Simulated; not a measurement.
# Mo6SrSe8, r2SCAN: a self-consistent calculation at fixed positions

Program: an electronic-structure code (development build), plane waves with its own PAW datasets. The cell is a known structure type with other elements put in, at an estimated volume. It was generated, and needn't be a real material.

## Input

Lengths are in Å, energies in eV and positions fractional. Keys for the starting density, mixing and convergence are left out.

```yaml
crystal:
  lattice:
    - [4.874904, 2.814529, 3.977875]
    - [-4.874904, 2.814529, 3.977875]
    - [0.0, -5.629057, 3.977875]
  atoms:
    - { symbol: Mo, position: [0.4154, 0.5592, 0.2329] }
    - { symbol: Mo, position: [0.2329, 0.4154, 0.5592] }
    - { symbol: Mo, position: [0.5592, 0.2329, 0.4154] }
    - { symbol: Mo, position: [0.5846, 0.4408, 0.7671] }
    - { symbol: Mo, position: [0.7671, 0.5846, 0.4408] }
    - { symbol: Mo, position: [0.4408, 0.7671, 0.5846] }
    - { symbol: Sr, position: [0.0, 0.0, 0.0] }
    - { symbol: Se, position: [0.7559, 0.3755, 0.1187] }
    - { symbol: Se, position: [0.1187, 0.7559, 0.3755] }
    - { symbol: Se, position: [0.3755, 0.1187, 0.7559] }
    - { symbol: Se, position: [0.2441, 0.6245, 0.8813] }
    - { symbol: Se, position: [0.8813, 0.2441, 0.6245] }
    - { symbol: Se, position: [0.6245, 0.8813, 0.2441] }
    - { symbol: Se, position: [0.2288, 0.2288, 0.2288] }
    - { symbol: Se, position: [0.7712, 0.7712, 0.7712] }
kpoints:
  mp_grid: { grid: [3, 3, 3], shift: [0.0, 0.0, 0.0] }
magnetization:
  spin_polarized: false
scf:
  occupations: { method: fermi_dirac }
  lower_state_search: "off"
hamiltonian:
  pseudopotentials: { kind: paw }
  xc: r2scan
basis:
  ecutwfc: 500
```

## Result

- Free energy: -77197.1770 eV per cell, -5146.4785 eV per atom (its zero depends on the PAW datasets)
- Energy extrapolated to zero smearing: -77197.0483 eV per cell
- Valence electrons: 222
- k-points at the start of the run: 6
- Spin: not polarised

Electrons near each atom are the smooth valence density's integral over a sphere (radii in Å: Mo 1.40, Sr 1.40, Se 1.40). The spheres may overlap, only waves up to 11 Å⁻¹ are summed, and the values aren't ionic charges.

| Atom | Electrons |
|---|---|
| Mo 1 | 12.64 |
| Mo 2 | 12.64 |
| Mo 3 | 12.64 |
| Mo 4 | 12.64 |
| Mo 5 | 12.64 |
| Mo 6 | 12.64 |
| Sr 7 | 8.13 |
| Se 8 | 15.11 |
| Se 9 | 15.11 |
| Se 10 | 15.11 |
| Se 11 | 15.11 |
| Se 12 | 15.11 |
| Se 13 | 15.11 |
| Se 14 | 15.19 |
| Se 15 | 15.19 |

Long-wave Fourier components of the smooth valence density, as its integral over the cell times exp(-iG·r), in electrons:

| h k l | d, Å | Re | Im |
|---|---|---|---|
| 0 0 1 | 6.893 | -27.6 | 0.00 |
| 0 1 0 | 6.893 | -27.6 | 0.00 |
| 1 0 0 | 6.893 | -27.6 | 0.00 |
| 1 0 -1 | 4.875 | 8.11 | 0.00 |
| 1 -1 0 | 4.875 | 8.11 | 0.00 |
| 0 1 -1 | 4.875 | 8.11 | 0.00 |
| 0 1 1 | 4.873 | 5.46 | 0.00 |
| 1 0 1 | 4.873 | 5.46 | 0.00 |
| 1 1 0 | 4.873 | 5.46 | 0.00 |
| 1 -1 1 | 3.980 | 8.69 | 0.00 |
| 1 -1 -1 | 3.980 | 8.69 | 0.00 |
| 1 1 -1 | 3.980 | 8.69 | 0.00 |
| 1 1 1 | 3.978 | 11.0 | 0.00 |
| 0 0 2 | 3.446 | -34.7 | 0.00 |

This state isn't known to be the ground state.
